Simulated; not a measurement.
# Ga4Y2, PBEsol with spin-orbit coupling: a self-consistent calculation at fixed positions

Program: an electronic-structure code (development build), plane waves with its own PAW datasets. The cell is a known structure type with other elements put in, at an estimated volume. It was generated, and needn't be a real material.

## Input

Lengths are in Å, energies in eV and positions fractional. Keys for the starting density, mixing and convergence are left out.

```yaml
crystal:
  lattice:
    - [0.0, 4.281795, 0.0]
    - [6.953476, -2.140897, 0.0]
    - [0.0, 0.0, -4.432253]
  atoms:
    - { symbol: Ga, position: [0.2, 0.4, 0.5] }
    - { symbol: Ga, position: [0.8, 0.6, 0.5] }
    - { symbol: "Y", position: [0.36, 0.72, 0.0] }
    - { symbol: "Y", position: [0.64, 0.28, 0.0] }
    - { symbol: Ga, position: [0.5, 0.0, 0.5] }
    - { symbol: Ga, position: [0.0, 0.0, 0.0] }
kpoints:
  mp_grid: { grid: [5, 3, 4], shift: [0.5, 0.0, 0.0] }
magnetization:
  noncollinear: true
  spin_orbit: true
scf:
  occupations: { method: fermi_dirac, width: 0.0776 }
hamiltonian:
  pseudopotentials: { kind: paw_fr }
  xc: pbesol
basis:
  ecutwfc: 420
```

## Result

- Free energy: -22567.6945 eV per cell, -3761.2824 eV per atom (its zero depends on the PAW datasets)
- Energy extrapolated to zero smearing: -22567.6669 eV per cell
- Valence electrons: 74
- k-points at the start of the run: 24
- Spin: spinor wavefunctions, with every site's spin moment under 0.01 μB

Electrons near each atom are the smooth valence density's integral over a sphere (radii in Å: Ga 1.40, Y 1.40). The spheres may overlap, only waves up to 11 Å⁻¹ are summed, and the values aren't ionic charges.

| Atom | Electrons |
|---|---|
| Ga 1 | 12.05 |
| Ga 2 | 12.05 |
| Y 3 | 8.93 |
| Y 4 | 8.93 |
| Ga 5 | 11.92 |
| Ga 6 | 11.96 |

Long-wave Fourier components of the smooth valence density, as the integral over the cell of the density times exp(-iG·r), in electrons:

| h k l | d, Å | Re | Im |
|---|---|---|---|
| 0 1 0 | 6.954 | 1.08 | 0.00 |
| 0 0 1 | 4.432 | -6.57 | 0.00 |
| 1 0 0 | 4.092 | -2.52 | 0.00 |
| 1 -1 0 | 4.092 | -2.52 | 0.00 |
| 0 1 1 | 3.737 | 13.9 | 0.00 |
| 0 1 -1 | 3.737 | 13.9 | 0.00 |
| 0 2 0 | 3.477 | 14.2 | 0.00 |
| 1 1 0 | 3.145 | -5.55 | 0.00 |
| 1 -2 0 | 3.145 | -5.54 | 0.00 |
| 1 0 1 | 3.007 | 5.85 | 0.00 |
| 1 0 -1 | 3.007 | 5.85 | 0.00 |
| 1 -1 1 | 3.007 | 5.85 | 0.00 |
| 1 -1 -1 | 3.007 | 5.85 | 0.00 |
| 0 2 1 | 2.736 | -13.9 | 0.00 |

This state isn't known to be the ground state.
